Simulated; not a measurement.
# BaCuAg2S4, r2SCAN: a self-consistent calculation at fixed positions

Program: an electronic-structure code (development build), plane waves with its own PAW datasets. The cell is a known structure type with other elements put in, at an estimated volume. It was generated, and needn't be a real material.

## Input

Lengths are in Å, energies in eV and positions fractional. Keys for the starting density, mixing and convergence are left out.

```yaml
crystal:
  lattice:
    - [-3.47638706, 3.95928597, 3.34322343]
    - [3.47638706, -3.95928597, 3.34322343]
    - [3.47638706, 3.95928597, -3.34322343]
  atoms:
    - { symbol: Ba, position: [0.0, 0.0, 0.0] }
    - { symbol: Cu, position: [0.5, 0.0, 0.5] }
    - { symbol: Ag, position: [0.2041, 0.5, 0.7041] }
    - { symbol: Ag, position: [0.7959, 0.5, 0.2959] }
    - { symbol: S, position: [0.5335, 0.3959, 0.5262] }
    - { symbol: S, position: [0.8697, 0.0073, 0.4738] }
    - { symbol: S, position: [0.4665, 0.9927, 0.8624] }
    - { symbol: S, position: [0.1303, 0.6041, 0.1376] }
kpoints:
  mp_grid: { grid: [4, 4, 4], shift: [0.0, 0.0, 0.0] }
magnetization:
  spin_polarized: true
scf:
  occupations: { method: methfessel_paxton, width: 0.032 }
hamiltonian:
  pseudopotentials: { kind: paw }
  xc: r2scan
basis:
  ecutwfc: 500
```

## Result

- Free energy: -31431.7234 eV per cell, -3928.9654 eV per atom (its zero depends on the PAW datasets)
- Energy extrapolated to zero smearing: -31431.7235 eV per cell
- Valence electrons: 91
- k-points at the start of the run: 36 (the crystal's symmetry wasn't imposed)
- Spin: collinear
- Total spin moment of the cell: about 0.8 μB

Electrons near each atom are the smooth valence density's integral over a sphere (radii in Å: Ba 1.40, Cu 1.40, Ag 1.40, S 1.32). The spheres may overlap, only waves up to 11 Å⁻¹ are summed, and the values aren't ionic charges. The spin moments are the program's own, from other spheres that don't overlap.

| Atom | Electrons | Spin moment, μB |
|---|---|---|
| Ba 1 | 7.35 | 0.00 |
| Cu 2 | 18.59 | 0.25 |
| Ag 3 | 18.04 | 0.02 |
| Ag 4 | 18.04 | 0.02 |
| S 5 | 5.30 | 0.09 |
| S 6 | 5.30 | 0.09 |
| S 7 | 5.30 | 0.09 |
| S 8 | 5.30 | 0.09 |

Long-wave Fourier components of the smooth valence density, as its integral over the cell times exp(-iG·r), in electrons:

| h k l | d, Å | Re | Im |
|---|---|---|---|
| 0 0 1 | 5.225 | -22.9 | 0.00 |
| 1 -1 0 | 5.225 | -22.9 | 0.00 |
| 0 1 -1 | 5.109 | -4.02 | 0.00 |
| 1 0 0 | 5.109 | -4.02 | 0.00 |
| 0 1 0 | 4.819 | -6.86 | 0.00 |
| 1 0 -1 | 4.819 | -6.86 | 0.00 |
| 1 -1 1 | 3.959 | -11.4 | 0.00 |
| 1 -1 -1 | 3.476 | 37.3 | 0.00 |
| 1 1 -1 | 3.343 | 36.0 | 0.00 |
| 1 0 1 | 3.059 | 38.9 | -8.30 |
| 1 -2 1 | 3.059 | 38.9 | -8.30 |
| 2 -1 0 | 3.059 | 38.9 | 8.30 |
| 0 1 -2 | 3.059 | 38.9 | -8.30 |
| 0 1 1 | 2.874 | -3.05 | 5.20 |

This state isn't known to be the ground state.
